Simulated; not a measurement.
# CoSe4SnCu2, a composed functional: a self-consistent calculation at fixed positions

Program: an electronic-structure code (development build), plane waves with its own PAW datasets. The cell matches entry 1533615 of the Crystallography Open Database, at 0.999 times its volume per atom.

## Input

Lengths are in Å, energies in eV and positions fractional. Keys for the starting density, mixing and convergence are left out.

```yaml
crystal:
  lattice:
    - [0.0, 5.66654, 0.0]
    - [5.66654, 0.0, 0.0]
    - [2.83327, 2.83327, -5.656242]
  atoms:
    - { symbol: Co, position: [0.0, 0.0, 0.0] }
    - { symbol: Se, position: [0.3702, 0.3702, 0.7384] }
    - { symbol: Se, position: [0.6298, 0.1086, 0.2616] }
    - { symbol: Se, position: [0.8914, 0.8914, 0.7384] }
    - { symbol: Se, position: [0.1086, 0.6298, 0.2616] }
    - { symbol: Sn, position: [0.5, 0.5, 0.0] }
    - { symbol: Cu, position: [0.75, 0.25, 0.5] }
    - { symbol: Cu, position: [0.25, 0.75, 0.5] }
kpoints:
  mp_grid: { grid: [2, 2, 2], shift: [0, 0, 0] }
magnetization:
  spin_polarized: false
scf:
  occupations: { method: fermi_dirac, width: 0.0908 }
hamiltonian:
  pseudopotentials: { kind: paw }
  xc: { exchange: pbe, correlation: pbe, exx: { coeff: 0.26 } }
basis:
  ecutwfc: 420
```

## Result

The hybrid ran on the mesh above. Its free energy and density were then corrected to a 4×4×3 mesh, by adding the change that a PBE run showed between the two meshes.

- Free energy: -46283.6294 eV per cell, -5785.4537 eV per atom (its zero depends on the PAW datasets)
- Valence electrons: 133
- k-points at the start of the run: 4
- Spin: not polarised

Electrons near each atom are the smooth valence density's integral over a sphere (radii in Å: Co 1.39, Se 1.40, Sn 1.40, Cu 1.40). The spheres may overlap, only waves up to 11 Å⁻¹ are summed, and the values aren't ionic charges.

| Atom | Electrons |
|---|---|
| Co 1 | 16.43 |
| Se 2 | 15.12 |
| Se 3 | 15.13 |
| Se 4 | 15.13 |
| Se 5 | 15.13 |
| Sn 6 | 12.19 |
| Cu 7 | 18.59 |
| Cu 8 | 18.59 |

Long-wave Fourier components of the smooth valence density, as its integral over the cell times exp(-iG·r), in electrons:

| h k l | d, Å | Re | Im |
|---|---|---|---|
| 0 0 1 | 5.656 | -12.1 | 0.00 |
| 0 1 0 | 5.066 | 6.50 | 0.00 |
| 0 1 1 | 5.066 | 6.50 | 0.00 |
| 1 0 0 | 5.066 | 6.50 | 0.00 |
| 1 0 1 | 5.066 | 6.50 | 0.00 |
| 1 1 1 | 4.007 | -8.28 | 0.00 |
| 1 -1 0 | 4.007 | -8.28 | 0.00 |
| 1 1 0 | 3.270 | 52.0 | 45.5 |
| 1 1 2 | 3.270 | 52.0 | -45.5 |
| 1 -1 1 | 3.270 | 52.0 | 45.5 |
| 1 -1 -1 | 3.270 | 52.0 | -45.5 |
| 0 1 2 | 3.139 | 2.20 | 0.00 |
| 0 1 -1 | 3.139 | 2.20 | 0.00 |
| 1 0 2 | 3.139 | 2.20 | 0.00 |

This state isn't known to be the ground state.
